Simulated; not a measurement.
# Mn2Cl2O8, r2SCAN: a self-consistent calculation at fixed positions

Program: an electronic-structure code (development build), plane waves with its own PAW datasets. The cell is a known structure type with other elements put in, at an estimated volume. It was generated, and needn't be a real material.

## Input

Lengths are in Å, energies in eV and positions fractional. Keys for the starting density, mixing and convergence are left out.

```yaml
crystal:
  lattice:
    - [0.0, 0.0, 6.62352605]
    - [-4.88566146, 4.88566146, 0.0]
    - [2.44283073, 2.44283073, -3.31176303]
  atoms:
    - { symbol: Mn, position: [0.0, 0.5, 0.0], spin: 4.5 }
    - { symbol: Mn, position: [0.5, 0.0, 0.0], spin: -4.5 }
    - { symbol: Cl, position: [0.0, 0.0, 0.0] }
    - { symbol: Cl, position: [0.5, 0.5, 0.0] }
    - { symbol: O, position: [0.2912, 0.0, 0.3306] }
    - { symbol: O, position: [0.7912, 0.5, 0.3306] }
    - { symbol: O, position: [0.3741, 0.3347, 0.0] }
    - { symbol: O, position: [0.8741, 0.8347, 0.0] }
    - { symbol: O, position: [0.4606, 0.5, 0.6694] }
    - { symbol: O, position: [0.9606, 0.0, 0.6694] }
    - { symbol: O, position: [0.3741, 0.6653, 0.0] }
    - { symbol: O, position: [0.8741, 0.1653, 0.0] }
kpoints:
  mp_grid: { grid: [4, 3, 5], shift: [0.0, 0.0, 0.0] }
magnetization:
  spin_polarized: true
scf:
  occupations: { method: tetrahedron }
hamiltonian:
  pseudopotentials: { kind: paw }
  xc: r2scan
basis:
  ecutwfc: 500
```

## Result

- Free energy: -14501.0630 eV per cell, -1208.4219 eV per atom (its zero depends on the PAW datasets)
- Valence electrons: 92
- k-points at the start of the run: 22
- Spin: collinear
- Total spin moment of the cell: about 0.0 μB

Electrons near each atom are the smooth valence density's integral over a sphere (radii in Å: Mn 1.40, Cl 1.28, O 0.95). The spheres may overlap, only waves up to 11 Å⁻¹ are summed, and the values aren't ionic charges. The spin moments are the program's own, from other spheres that don't overlap.

| Atom | Electrons | Spin moment, μB |
|---|---|---|
| Mn 1 | 13.63 | 4.71 |
| Mn 2 | 13.63 | -4.71 |
| Cl 3 | 11.52 | -0.01 |
| Cl 4 | 11.52 | 0.01 |
| O 5 | 6.05 | -0.04 |
| O 6 | 6.05 | 0.04 |
| O 7 | 6.05 | -0.02 |
| O 8 | 6.05 | 0.02 |
| O 9 | 6.05 | 0.04 |
| O 10 | 6.05 | -0.04 |
| O 11 | 6.05 | -0.02 |
| O 12 | 6.05 | 0.02 |

Long-wave Fourier components of the smooth valence density, as its integral over the cell times exp(-iG·r), in electrons:

| h k l | d, Å | Re | Im |
|---|---|---|---|
| 1 1 -1 | 3.932 | -0.75 | 0.00 |
| 1 -1 -1 | 3.932 | -0.75 | 0.00 |
| 1 1 0 | 3.932 | -0.75 | 0.00 |
| 1 -1 0 | 3.932 | -0.75 | 0.00 |
| 0 0 1 | 3.455 | 39.1 | 0.00 |
| 0 2 0 | 3.455 | 39.1 | 0.00 |
| 2 0 -1 | 3.312 | 28.2 | 0.00 |
| 0 2 1 | 2.443 | 7.75 | 0.00 |
| 0 2 -1 | 2.443 | 7.75 | 0.00 |
| 2 0 -2 | 2.391 | 21.8 | 22.1 |
| 2 0 0 | 2.391 | 21.8 | 22.1 |
| 2 2 -1 | 2.391 | 21.8 | -22.1 |
| 2 -2 -1 | 2.391 | 21.8 | -22.1 |
| 1 -1 -2 | 2.075 | -17.3 | 13.8 |

This state isn't known to be the ground state.
